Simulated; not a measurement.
# Ce2Rb2Te4, PBE: a self-consistent calculation at fixed positions

Program: an electronic-structure code (development build), plane waves with its own PAW datasets. The cell is disordered. It was generated, and needn't be a real material.

## Input

Lengths are in Å, energies in eV and positions fractional. Keys for the starting density, mixing and convergence are left out.

```yaml
crystal:
  lattice:
    - [7.216802, -0.779703, -1.484876]
    - [-0.291348, 6.68979, -1.193298]
    - [0.596336, 0.405501, 7.22646]
  atoms:
    - { symbol: Ce, position: [0.78278, 0.810507, 0.113252] }
    - { symbol: Ce, position: [0.530347, 0.426453, 0.382912] }
    - { symbol: Rb, position: [0.053959, 0.211133, 0.535659] }
    - { symbol: Rb, position: [0.284905, 0.977182, 0.991571] }
    - { symbol: Te, position: [0.494755, 0.95555, 0.53441] }
    - { symbol: Te, position: [0.713015, 0.319807, 0.886362] }
    - { symbol: Te, position: [0.118323, 0.453959, 0.05849] }
    - { symbol: Te, position: [0.913397, 0.689834, 0.672363] }
kpoints:
  mp_grid: { grid: [3, 3, 3], shift: [0.0, 0.0, 0.0] }
magnetization:
  spin_polarized: false
scf:
  occupations: { method: fermi_dirac }
  lower_state_search: "off"
hamiltonian:
  pseudopotentials: { kind: paw }
  xc: pbe
basis:
  ecutwfc: 420
```

## Result

- Free energy: -47608.8678 eV per cell, -5951.1085 eV per atom (its zero depends on the PAW datasets)
- Energy extrapolated to zero smearing: -47608.4335 eV per cell
- Valence electrons: 106
- k-points at the start of the run: 14
- Spin: not polarised

Electrons near each atom are the smooth valence density's integral over a sphere (radii in Å: Ce 1.40, Rb 1.40, Te 1.40). The spheres may overlap, only waves up to 11 Å⁻¹ are summed, and the values aren't ionic charges.

| Atom | Electrons |
|---|---|
| Ce 1 | 9.22 |
| Ce 2 | 9.20 |
| Rb 3 | 7.46 |
| Rb 4 | 7.47 |
| Te 5 | 14.02 |
| Te 6 | 13.98 |
| Te 7 | 14.03 |
| Te 8 | 14.07 |

Long-wave Fourier components of the smooth valence density, as its integral over the cell times exp(-iG·r), in electrons:

| h k l | d, Å | Re | Im |
|---|---|---|---|
| 1 0 0 | 7.291 | 3.13 | 12.8 |
| 0 0 1 | 7.135 | 3.77 | 9.33 |
| 0 1 0 | 6.695 | -7.21 | -1.19 |
| 1 0 -1 | 5.501 | 25.0 | -8.47 |
| 1 -1 0 | 5.278 | -11.8 | -11.0 |
| 0 1 -1 | 5.260 | -12.3 | -9.35 |
| 1 0 1 | 4.774 | 3.22 | 6.25 |
| 1 1 0 | 4.645 | -21.2 | 0.64 |
| 0 1 1 | 4.575 | -14.5 | -3.58 |
| 1 1 -1 | 4.273 | 2.09 | 4.92 |
| 1 -1 1 | 4.259 | 9.31 | -11.6 |
| 1 -1 -1 | 4.228 | -21.9 | 12.9 |
| 2 0 0 | 3.645 | 6.41 | -6.40 |
| 1 1 1 | 3.599 | 7.88 | 4.26 |

This state isn't known to be the ground state.
